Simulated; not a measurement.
# O4I2Be2Ba2, PBE: a self-consistent calculation at fixed positions

Program: an electronic-structure code (development build), plane waves with its own PAW datasets. The cell is disordered. It was generated, and needn't be a real material.

## Input

Lengths are in Å, energies in eV and positions fractional. Keys for the starting density, mixing and convergence are left out.

```yaml
crystal:
  lattice:
    - [6.347724, -0.039653, -0.484405]
    - [0.257167, 6.319356, -0.065686]
    - [-0.7419, 0.012778, 5.432908]
  atoms:
    - { symbol: O, position: [0.859474, 0.194386, 0.054232] }
    - { symbol: O, position: [0.11308, 0.026098, 0.206185] }
    - { symbol: O, position: [0.916031, 0.738475, 0.88622] }
    - { symbol: O, position: [0.140148, 0.717974, 0.188377] }
    - { symbol: I, position: [0.187214, 0.362197, 0.031398] }
    - { symbol: I, position: [0.142745, 0.933008, 0.640871] }
    - { symbol: Be, position: [0.755324, 0.019233, 0.715105] }
    - { symbol: Be, position: [0.835145, 0.487303, 0.247313] }
    - { symbol: Ba, position: [0.495706, 0.446633, 0.610484] }
    - { symbol: Ba, position: [0.549564, 0.903543, 0.162014] }
kpoints:
  mp_grid: { grid: [3, 3, 4], shift: [0.0, 0.5, 0.0] }
magnetization:
  spin_polarized: false
scf:
  occupations: { method: fermi_dirac }
  lower_state_search: "off"
hamiltonian:
  pseudopotentials: { kind: paw }
  xc: pbe
basis:
  ecutwfc: 420
```

## Result

- Free energy: -29369.1695 eV per cell, -2936.9169 eV per atom (its zero depends on the PAW datasets)
- Energy extrapolated to zero smearing: -29369.0600 eV per cell
- Valence electrons: 82
- k-points at the start of the run: 19
- Spin: not polarised

Electrons near each atom are the smooth valence density's integral over a sphere (radii in Å: O 0.95, I 1.40, Be 1.31, Ba 1.40). The spheres may overlap, only waves up to 11 Å⁻¹ are summed, and the values aren't ionic charges.

| Atom | Electrons |
|---|---|
| O 1 | 5.45 |
| O 2 | 5.36 |
| O 3 | 5.37 |
| O 4 | 5.34 |
| I 5 | 15.06 |
| I 6 | 14.99 |
| Be 7 | 1.48 |
| Be 8 | 1.25 |
| Ba 9 | 7.36 |
| Ba 10 | 7.37 |

Long-wave Fourier components of the smooth valence density, as its integral over the cell times exp(-iG·r), in electrons:

| h k l | d, Å | Re | Im |
|---|---|---|---|
| 0 1 0 | 6.321 | 9.01 | 1.24 |
| 1 0 0 | 6.221 | 17.4 | -21.1 |
| 0 0 1 | 5.361 | 15.9 | -1.90 |
| 1 0 -1 | 4.562 | 10.6 | -2.13 |
| 1 1 0 | 4.509 | 7.34 | 1.27 |
| 1 -1 0 | 4.362 | 9.86 | -3.48 |
| 0 1 -1 | 4.101 | -3.69 | -9.34 |
| 0 1 1 | 4.076 | -10.2 | -8.06 |
| 1 1 -1 | 3.752 | -17.1 | -1.31 |
| 1 0 1 | 3.695 | 8.62 | -0.33 |
| 1 -1 -1 | 3.648 | -15.9 | 10.5 |
| 1 1 1 | 3.212 | -18.1 | 12.5 |
| 1 -1 1 | 3.169 | 9.80 | 24.6 |
| 0 2 0 | 3.160 | 2.77 | 17.1 |

This state isn't known to be the ground state.
